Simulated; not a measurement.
# ReI6K2, PBE: a self-consistent calculation at fixed positions

Program: an electronic-structure code (development build), plane waves with its own PAW datasets. The cell is a known structure type with other elements put in, at an estimated volume. It was generated, and needn't be a real material. It carries a charge of -2 e.

## Input

Lengths are in Å, energies in eV and positions fractional. Keys for the starting density, mixing and convergence are left out.

```yaml
crystal:
  lattice:
    - [0.0, 5.658189, 5.658189]
    - [5.658189, 0.0, 5.658189]
    - [5.658189, 5.658189, 0.0]
  atoms:
    - { symbol: Re, position: [0.0, 0.0, 0.0] }
    - { symbol: I, position: [0.761, 0.239, 0.239] }
    - { symbol: I, position: [0.239, 0.761, 0.239] }
    - { symbol: I, position: [0.239, 0.761, 0.761] }
    - { symbol: I, position: [0.761, 0.239, 0.761] }
    - { symbol: I, position: [0.239, 0.239, 0.761] }
    - { symbol: I, position: [0.761, 0.761, 0.239] }
    - { symbol: K, position: [0.25, 0.25, 0.25] }
    - { symbol: K, position: [0.75, 0.75, 0.75] }
kpoints:
  mp_grid: { grid: [3, 3, 3], shift: [0.0, 0.0, 0.0] }
magnetization:
  spin_polarized: false
scf:
  occupations: { method: fermi_dirac, width: 0.0284 }
  lower_state_search: "off"
hamiltonian:
  pseudopotentials: { kind: paw }
  xc: pbe
total_charge: -2
basis:
  ecutwfc: 420
```

## Result

- Free energy: -59013.9495 eV per cell, -6557.1055 eV per atom (its zero depends on the PAW datasets)
- Energy extrapolated to zero smearing: -59013.9262 eV per cell
- Valence electrons: 137
- k-points at the start of the run: 4
- Spin: not polarised

Electrons near each atom are the smooth valence density's integral over a sphere (radii in Å: Re 1.40, I 1.40, K 1.40). The spheres may overlap, only waves up to 11 Å⁻¹ are summed, and the values aren't ionic charges.

| Atom | Electrons |
|---|---|
| Re 1 | 13.73 |
| I 2 | 15.21 |
| I 3 | 15.21 |
| I 4 | 15.21 |
| I 5 | 15.21 |
| I 6 | 15.21 |
| I 7 | 15.21 |
| K 8 | 7.80 |
| K 9 | 7.80 |

Long-wave Fourier components of the smooth valence density, as the integral over the cell of the density times exp(-iG·r), in electrons:

| h k l | d, Å | Re | Im |
|---|---|---|---|
| 0 0 1 | 6.534 | 19.3 | 0.00 |
| 0 1 0 | 6.534 | 19.3 | 0.00 |
| 1 0 0 | 6.534 | 19.3 | 0.00 |
| 1 1 1 | 6.534 | 19.3 | 0.00 |
| 0 1 1 | 5.658 | 27.4 | 0.00 |
| 1 0 1 | 5.658 | 27.4 | 0.00 |
| 1 1 0 | 5.658 | 27.4 | 0.00 |
| 1 2 1 | 4.001 | -1.76 | 0.00 |
| 2 1 1 | 4.001 | -1.76 | 0.00 |
| 0 1 -1 | 4.001 | -1.76 | 0.00 |
| 1 0 -1 | 4.001 | -1.76 | 0.00 |
| 1 1 2 | 4.001 | -1.76 | 0.00 |
| 1 -1 0 | 4.001 | -1.76 | 0.00 |
| 0 1 2 | 3.412 | 7.92 | 0.00 |

This state isn't known to be the ground state.
